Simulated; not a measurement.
# NHo3In, r2SCAN with spin-orbit coupling: a self-consistent calculation at fixed positions

Program: an electronic-structure code (development build), plane waves with its own PAW datasets. The cell is a known structure type with other elements put in, at an estimated volume. It was generated, and needn't be a real material.

## Input

Lengths are in Å, energies in eV and positions fractional. Keys for the starting density, mixing and convergence are left out.

```yaml
crystal:
  lattice:
    - [4.790215, 0.0, 0.0]
    - [0.0, 4.790215, 0.0]
    - [0.0, 0.0, 4.790215]
  atoms:
    - { symbol: "N", position: [0.5, 0.5, 0.5] }
    - { symbol: Ho, position: [0.5, 0.5, 0.0], spin: 4, spin_axis: [0.0, 0.0, 1.0] }
    - { symbol: Ho, position: [0.0, 0.5, 0.5], spin: -4, spin_axis: [0.0, 0.0, 1.0] }
    - { symbol: Ho, position: [0.5, 0.0, 0.5], spin: 4, spin_axis: [0.0, 0.0, 1.0] }
    - { symbol: In, position: [0.0, 0.0, 0.0] }
kpoints:
  mp_grid: { grid: [4, 4, 4], shift: [0.0, 0.0, 0.0] }
magnetization:
  noncollinear: true
  spin_orbit: true
scf:
  occupations: { method: fermi_dirac, width: 0.141 }
hamiltonian:
  pseudopotentials: { kind: paw_fr }
  xc: r2scan
basis:
  ecutwfc: 500
```

## Result

- Free energy: -39925.3349 eV per cell, -7985.0670 eV per atom (its zero depends on the PAW datasets)
- Energy extrapolated to zero smearing: -39925.1901 eV per cell
- Valence electrons: 81
- k-points at the start of the run: 27
- Spin: spinor wavefunctions
- Total spin moment of the cell: about (0.0, 0.0, 3.8) μB

Electrons near each atom are the smooth valence density's integral over a sphere (radii in Å: N 1.02, Ho 1.40, In 1.40). The spheres may overlap, only waves up to 11 Å⁻¹ are summed, and the values aren't ionic charges. The spin moments are the program's own, under a smooth weight round each atom that overlaps its neighbours', so an atom can show some of a neighbour's spin and they needn't add up to the total.

| Atom | Electrons | Spin moment (x, y, z), μB |
|---|---|---|
| N 1 | 4.92 | 0.00, 0.00, 0.02 |
| Ho 2 | 18.88 | 0.00, 0.00, 3.65 |
| Ho 3 | 18.88 | 0.00, 0.00, -3.66 |
| Ho 4 | 18.88 | 0.00, 0.00, 3.65 |
| In 5 | 11.58 | 0.00, 0.00, -0.01 |

Long-wave Fourier components of the smooth valence density, as its integral over the cell times exp(-iG·r), in electrons:

| h k l | d, Å | Re | Im |
|---|---|---|---|
| 0 0 1 | 4.790 | -11.1 | 0.00 |
| 0 1 0 | 4.790 | -11.1 | 0.00 |
| 1 0 0 | 4.790 | -11.1 | 0.00 |
| 0 1 1 | 3.387 | -2.27 | 0.00 |
| 0 1 -1 | 3.387 | -2.27 | 0.00 |
| 1 0 1 | 3.387 | -2.27 | 0.00 |
| 1 0 -1 | 3.387 | -2.27 | 0.00 |
| 1 1 0 | 3.387 | -2.28 | 0.00 |
| 1 -1 0 | 3.387 | -2.28 | 0.00 |
| 1 1 1 | 2.766 | 41.7 | 0.00 |
| 1 1 -1 | 2.766 | 41.7 | 0.00 |
| 1 -1 1 | 2.766 | 41.7 | 0.00 |
| 1 -1 -1 | 2.766 | 41.7 | 0.00 |
| 0 0 2 | 2.395 | 42.5 | 0.00 |

This state isn't known to be the ground state. An open f shell has many self-consistent states, and a run often ends in a higher one.
